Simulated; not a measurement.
# Lu2ClP, r2SCAN: a self-consistent calculation at fixed positions

Program: an electronic-structure code (development build), plane waves with its own PAW datasets. The cell is a known structure type with other elements put in, at an estimated volume, with no exact symmetry. It was generated, and needn't be a real material.

## Input

Lengths are in Å, energies in eV and positions fractional. Keys for the starting density, mixing and convergence are left out.

```yaml
crystal:
  lattice:
    - [4.0468929, 0.04946461, -0.02230409]
    - [-1.98060899, 3.6033904, 0.09214948]
    - [-2.04744522, 1.3451508, 7.18897525]
  atoms:
    - { symbol: Lu, position: [0.228676, 0.772634, 0.685712] }
    - { symbol: Lu, position: [0.771183, 0.236058, 0.307464] }
    - { symbol: Cl, position: [0.998015, 0.998608, 0.001198] }
    - { symbol: P, position: [0.504937, 0.495, 0.494989] }
kpoints:
  mp_grid: { grid: [5, 5, 3], shift: [0.5, 0.0, 0.0] }
magnetization:
  spin_polarized: false
scf:
  occupations: { method: cold, width: 0.0165 }
  lower_state_search: "off"
hamiltonian:
  pseudopotentials: { kind: paw }
  xc: r2scan
basis:
  ecutwfc: 500
```

## Result

- Free energy: -31335.8651 eV per cell, -7833.9663 eV per atom (its zero depends on the PAW datasets)
- Energy extrapolated to zero smearing: -31335.8651 eV per cell
- Valence electrons: 62
- k-points at the start of the run: 38
- Spin: not polarised

Electrons near each atom are the smooth valence density's integral over a sphere (radii in Å: Lu 1.40, Cl 1.28, P 1.39). The spheres may overlap, only waves up to 11 Å⁻¹ are summed, and the values aren't ionic charges.

| Atom | Electrons |
|---|---|
| Lu 1 | 22.81 |
| Lu 2 | 22.82 |
| Cl 3 | 6.17 |
| P 4 | 4.75 |

Long-wave Fourier components of the smooth valence density, as its integral over the cell times exp(-iG·r), in electrons:

| h k l | d, Å | Re | Im |
|---|---|---|---|
| 0 0 1 | 7.145 | -15.4 | -0.56 |
| 0 0 2 | 3.572 | -20.0 | -1.07 |
| 0 1 0 | 3.548 | 6.16 | -0.17 |
| 1 0 0 | 3.528 | 6.82 | 0.14 |
| 0 1 1 | 3.481 | -29.1 | 0.38 |
| 1 -1 -1 | 3.469 | 6.79 | 0.30 |
| 1 0 -1 | 3.375 | -29.0 | 0.68 |
| 1 -1 0 | 3.294 | -28.7 | -1.10 |
| 1 0 1 | 2.987 | 35.0 | 0.67 |
| 1 -1 -2 | 2.972 | 34.8 | -0.61 |
| 0 1 -1 | 2.942 | 34.8 | -1.40 |
| 0 1 2 | 2.831 | 21.8 | 0.13 |
| 1 0 -2 | 2.728 | 20.8 | -0.59 |
| 1 -1 1 | 2.668 | 20.4 | 0.98 |

This state isn't known to be the ground state.
